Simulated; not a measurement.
# Ag3PtTm2Cu6, a composed functional: a self-consistent calculation at fixed positions

Program: an electronic-structure code (development build), plane waves with its own PAW datasets. The cell is a stack of two films. It was generated, and needn't be a real material.

## Input

Lengths are in Å, energies in eV and positions fractional. Keys for the starting density, mixing and convergence are left out.

```yaml
crystal:
  lattice:
    - [3.821204, -0.001637, -0.000755]
    - [-0.001637, 3.825115, 0.004581]
    - [-0.002345, 0.014234, 11.837466]
  atoms:
    - { symbol: Ag, position: [0.741201, 0.610207, 0.247189] }
    - { symbol: Ag, position: [0.224961, 0.100985, 0.252102] }
    - { symbol: Ag, position: [0.225902, 0.599433, 0.085182] }
    - { symbol: Pt, position: [0.727236, 0.094186, 0.086111] }
    - { symbol: Tm, position: [0.567462, 0.831578, 0.581275] }
    - { symbol: Tm, position: [0.547025, 0.83047, 0.894062] }
    - { symbol: Cu, position: [0.038636, 0.339294, 0.580749] }
    - { symbol: Cu, position: [0.038251, 0.331383, 0.89666] }
    - { symbol: Cu, position: [0.562109, 0.358406, 0.425393] }
    - { symbol: Cu, position: [0.527673, 0.333811, 0.742377] }
    - { symbol: Cu, position: [0.032755, 0.845897, 0.421715] }
    - { symbol: Cu, position: [0.013248, 0.82623, 0.737339] }
kpoints:
  mp_grid: { grid: [5, 5, 2], shift: [0.0, 0.0, 0.0] }
magnetization:
  spin_polarized: false
scf:
  occupations: { method: fermi_dirac }
  lower_state_search: "off"
hamiltonian:
  pseudopotentials: { kind: paw }
  xc: { exchange: { rpw86: 0.43, b88: 0.57 }, correlation: pbe }
basis:
  ecutwfc: 420
```

## Result

- Free energy: -101211.2562 eV per cell, -8434.2714 eV per atom (its zero depends on the PAW datasets)
- Energy extrapolated to zero smearing: -101210.8414 eV per cell
- Valence electrons: 235
- k-points at the start of the run: 26
- Spin: not polarised

Electrons near each atom are the smooth valence density's integral over a sphere (radii in Å: Ag 1.40, Pt 1.40, Tm 1.40, Cu 1.40). The spheres may overlap, only waves up to 11 Å⁻¹ are summed, and the values aren't ionic charges.

| Atom | Electrons |
|---|---|
| Ag 1 | 18.47 |
| Ag 2 | 18.42 |
| Ag 3 | 18.46 |
| Pt 4 | 17.23 |
| Tm 5 | 21.38 |
| Tm 6 | 21.41 |
| Cu 7 | 18.82 |
| Cu 8 | 18.83 |
| Cu 9 | 18.77 |
| Cu 10 | 18.86 |
| Cu 11 | 18.83 |
| Cu 12 | 18.86 |

Long-wave Fourier components of the smooth valence density, as its integral over the cell times exp(-iG·r), in electrons:

| h k l | d, Å | Re | Im |
|---|---|---|---|
| 0 0 1 | 11.837 | -7.91 | 9.69 |
| 0 0 2 | 5.919 | -3.50 | -0.08 |
| 0 0 3 | 3.946 | -14.3 | 3.40 |
| 0 1 0 | 3.825 | -1.06 | 6.69 |
| 1 0 0 | 3.821 | 0.59 | 7.86 |
| 0 1 1 | 3.642 | -0.64 | 0.06 |
| 0 1 -1 | 3.637 | 0.48 | -0.38 |
| 1 0 -1 | 3.637 | 2.05 | -1.80 |
| 1 0 1 | 3.636 | -4.65 | -8.96 |
| 0 1 2 | 3.216 | 0.24 | 1.64 |
| 1 0 -2 | 3.211 | -0.14 | 2.03 |
| 1 0 2 | 3.210 | -2.27 | 0.15 |
| 0 1 -2 | 3.209 | -3.08 | -0.80 |
| 0 0 4 | 2.959 | -9.47 | 2.90 |

This state isn't known to be the ground state.
